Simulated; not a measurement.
# HoSe2NaNi2S, r2SCAN: a self-consistent calculation at fixed positions

Program: an electronic-structure code (development build), plane waves with its own PAW datasets. The cell is a stack of two films. It was generated, and needn't be a real material.

## Input

Lengths are in Å, energies in eV and positions fractional. Keys for the starting density, mixing and convergence are left out.

```yaml
crystal:
  lattice:
    - [3.947572, 0.031171, -0.00424]
    - [2.00078, 3.463147, -0.03295]
    - [-0.011551, -0.096972, 10.479232]
  atoms:
    - { symbol: Ho, position: [0.591928, 0.451298, 0.236033], spin: -4.0 }
    - { symbol: Se, position: [0.881643, 0.852211, 0.090827] }
    - { symbol: Se, position: [0.267898, 0.134358, 0.383911] }
    - { symbol: Na, position: [0.892217, 0.846721, 0.581097] }
    - { symbol: Ni, position: [0.531196, 0.290181, 0.81597], spin: 2.0 }
    - { symbol: Ni, position: [0.88807, 0.64119, 0.892694], spin: 2.0 }
    - { symbol: S, position: [0.221281, 0.972782, 0.760109] }
kpoints:
  mp_grid: { grid: [5, 5, 2], shift: [0.5, 0.0, 0.5] }
magnetization:
  spin_polarized: true
scf:
  occupations: { method: fermi_dirac }
hamiltonian:
  pseudopotentials: { kind: paw }
  xc: r2scan
basis:
  ecutwfc: 500
```

## Result

- Free energy: -36379.8804 eV per cell, -5197.1258 eV per atom (its zero depends on the PAW datasets)
- Energy extrapolated to zero smearing: -36379.8499 eV per cell
- Valence electrons: 104
- k-points at the start of the run: 25
- Spin: collinear
- Total spin moment of the cell: about -2.0 μB

Electrons near each atom are the smooth valence density's integral over a sphere (radii in Å: Ho 1.40, Se 1.40, Na 1.40, Ni 1.38, S 1.32). The spheres may overlap, only waves up to 11 Å⁻¹ are summed, and the values aren't ionic charges. The spin moments are the program's own, from other spheres that don't overlap.

| Atom | Electrons | Spin moment, μB |
|---|---|---|
| Ho 1 | 18.89 | -3.89 |
| Se 2 | 15.36 | 0.02 |
| Se 3 | 15.22 | 0.00 |
| Na 4 | 8.32 | 0.00 |
| Ni 5 | 17.71 | 0.90 |
| Ni 6 | 17.58 | 0.97 |
| S 7 | 5.45 | 0.08 |

Long-wave Fourier components of the smooth valence density, as its integral over the cell times exp(-iG·r), in electrons:

| h k l | d, Å | Re | Im |
|---|---|---|---|
| 0 0 1 | 10.478 | 16.8 | -1.79 |
| 0 0 2 | 5.239 | -17.7 | 19.8 |
| 0 0 3 | 3.493 | -19.5 | 4.73 |
| 1 1 0 | 3.449 | -4.14 | 20.7 |
| 0 1 0 | 3.447 | -4.32 | -0.33 |
| 1 0 0 | 3.402 | -1.98 | 17.4 |
| 0 1 -1 | 3.292 | -10.2 | 11.3 |
| 1 1 -1 | 3.287 | 15.3 | 24.3 |
| 1 1 1 | 3.265 | -16.5 | 6.43 |
| 0 1 1 | 3.257 | -15.3 | 12.7 |
| 1 0 1 | 3.243 | 2.14 | 25.3 |
| 1 0 -1 | 3.229 | 8.27 | 14.7 |
| 0 1 -2 | 2.904 | -3.32 | 30.3 |
| 1 1 -2 | 2.895 | -31.4 | 23.2 |

This state isn't known to be the ground state. An open f shell has many self-consistent states, and a run often ends in a higher one.
